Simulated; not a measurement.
# ZnF4, PBE: a self-consistent calculation at fixed positions

Program: an electronic-structure code (development build), plane waves with its own PAW datasets. The cell is a crystal's, with a point defect. It was generated, and needn't be a real material.

## Input

Lengths are in Å, energies in eV and positions fractional. Keys for the starting density, mixing and convergence are left out.

```yaml
crystal:
  lattice:
    - [4.597038, -0.025648, -0.071614]
    - [-0.025648, 4.590785, -0.056385]
    - [-0.047708, -0.037563, 3.031265]
  atoms:
    - { symbol: Zn, position: [0.510237, 0.518344, 0.484924] }
    - { symbol: F, position: [0.319662, 0.287302, 0.993585] }
    - { symbol: F, position: [0.194039, 0.784083, 0.509418] }
    - { symbol: F, position: [0.70353, 0.68132, 0.00286] }
    - { symbol: F, position: [0.797533, 0.208036, 0.559018] }
kpoints:
  mp_grid: { grid: [4, 4, 6], shift: [0.5, 0.5, 0.5] }
magnetization:
  spin_polarized: false
scf:
  occupations: { method: fermi_dirac }
  lower_state_search: "off"
hamiltonian:
  pseudopotentials: { kind: paw }
  xc: pbe
basis:
  ecutwfc: 420
```

## Result

- Free energy: -6546.6083 eV per cell, -1309.3217 eV per atom (its zero depends on the PAW datasets)
- Energy extrapolated to zero smearing: -6546.4498 eV per cell
- Valence electrons: 40
- k-points at the start of the run: 48
- Spin: not polarised

Electrons near each atom are the smooth valence density's integral over a sphere (radii in Å: Zn 1.40, F 0.96). The spheres may overlap, only waves up to 11 Å⁻¹ are summed, and the values aren't ionic charges.

| Atom | Electrons |
|---|---|
| Zn 1 | 12.01 |
| F 2 | 6.56 |
| F 3 | 6.49 |
| F 4 | 6.64 |
| F 5 | 6.46 |

Long-wave Fourier components of the smooth valence density, as its integral over the cell times exp(-iG·r), in electrons:

| h k l | d, Å | Re | Im |
|---|---|---|---|
| 1 0 0 | 4.595 | -10.2 | 1.06 |
| 0 1 0 | 4.590 | -10.8 | 0.80 |
| 1 -1 0 | 3.267 | 10.1 | -1.50 |
| 1 1 0 | 3.228 | 10.9 | -1.19 |
| 0 0 1 | 3.030 | -7.71 | 1.60 |
| 1 0 -1 | 2.567 | 2.15 | -1.21 |
| 0 1 -1 | 2.558 | 0.33 | -2.73 |
| 0 1 1 | 2.500 | 3.81 | -0.32 |
| 1 0 1 | 2.493 | -0.04 | 1.28 |
| 2 0 0 | 2.298 | -6.70 | -0.35 |
| 0 2 0 | 2.295 | -7.92 | -3.40 |
| 1 1 -1 | 2.254 | -21.8 | -0.51 |
| 1 -1 -1 | 2.226 | 9.51 | 0.46 |
| 1 -1 1 | 2.216 | 8.19 | -3.79 |

This state isn't known to be the ground state.
